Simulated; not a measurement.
# NO3H6, PBE: a self-consistent calculation at fixed positions

Program: an electronic-structure code (development build), plane waves with its own PAW datasets. The system is an isolated atom, molecule or cluster in a periodic box.

## Input

Lengths are in Å, energies in eV and positions fractional. Keys for the starting density, mixing and convergence are left out.

```yaml
crystal:
  lattice:
    - [13.621664, 0.0, 0.0]
    - [0.0, 13.67227, 0.0]
    - [0.0, 0.0, 13.488754]
  atoms:
    - { symbol: "N", position: [0.493368898, 0.505354069, 0.495071926] }
    - { symbol: O, position: [0.576314986, 0.518303423, 0.560587093] }
    - { symbol: H, position: [0.573060033, 0.497781455, 0.630635495] }
    - { symbol: H, position: [0.634239479, 0.547867704, 0.546127226] }
    - { symbol: O, position: [0.429963717, 0.579402063, 0.488004427] }
    - { symbol: H, position: [0.365760521, 0.589347176, 0.524191571] }
    - { symbol: H, position: [0.425947607, 0.635593289, 0.44350408] }
    - { symbol: O, position: [0.490516665, 0.425362122, 0.436202485] }
    - { symbol: H, position: [0.454563745, 0.364406711, 0.454541753] }
    - { symbol: H, position: [0.515198976, 0.412147008, 0.369364505] }
kpoints:
  mp_grid: { grid: [1, 1, 1], shift: [0.0, 0.0, 0.0] }
magnetization:
  spin_polarized: false
scf:
  occupations: { method: fermi_dirac }
  lower_state_search: "off"
hamiltonian:
  pseudopotentials: { kind: paw }
  xc: pbe
total_charge: -1
basis:
  ecutwfc: 420
```

## Result

- Free energy: -2167.4066 eV per cell, -216.7407 eV per atom (its zero depends on the PAW datasets)
- Energy extrapolated to zero smearing: -2167.2288 eV per cell
- Valence electrons: 30
- k-points at the start of the run: 1
- Spin: not polarised

Electrons near each atom are the smooth valence density's integral over a sphere (radii in Å: N 1.02, O 0.95, H 0.66). The spheres may overlap, only waves up to 11 Å⁻¹ are summed, and the values aren't ionic charges.

| Atom | Electrons |
|---|---|
| N 1 | 5.94 |
| O 2 | 6.18 |
| H 3 | 0.99 |
| H 4 | 1.21 |
| O 5 | 6.23 |
| H 6 | 0.94 |
| H 7 | 1.02 |
| O 8 | 6.21 |
| H 9 | 0.97 |
| H 10 | 1.01 |

Long-wave Fourier components of the smooth valence density, as its integral over the cell times exp(-iG·r), in electrons:

| h k l | d, Å | Re | Im |
|---|---|---|---|
| 0 1 0 | 13.672 | -26.2 | 1.29 |
| 1 0 0 | 13.622 | -26.5 | -0.60 |
| 0 0 1 | 13.489 | -27.0 | -0.93 |
| 1 1 0 | 9.650 | 24.7 | -0.66 |
| 1 -1 0 | 9.650 | 22.3 | 0.34 |
| 0 1 1 | 9.602 | 22.2 | -1.37 |
| 0 1 -1 | 9.602 | 25.5 | -1.84 |
| 1 0 1 | 9.585 | 22.2 | 2.29 |
| 1 0 -1 | 9.585 | 26.2 | -0.37 |
| 1 1 1 | 7.848 | -19.4 | -0.27 |
| 1 1 -1 | 7.848 | -26.0 | 1.54 |
| 1 -1 1 | 7.848 | -20.1 | -1.49 |
| 1 -1 -1 | 7.848 | -20.7 | -0.67 |
| 0 2 0 | 6.836 | 18.2 | -2.27 |

This state isn't known to be the ground state.
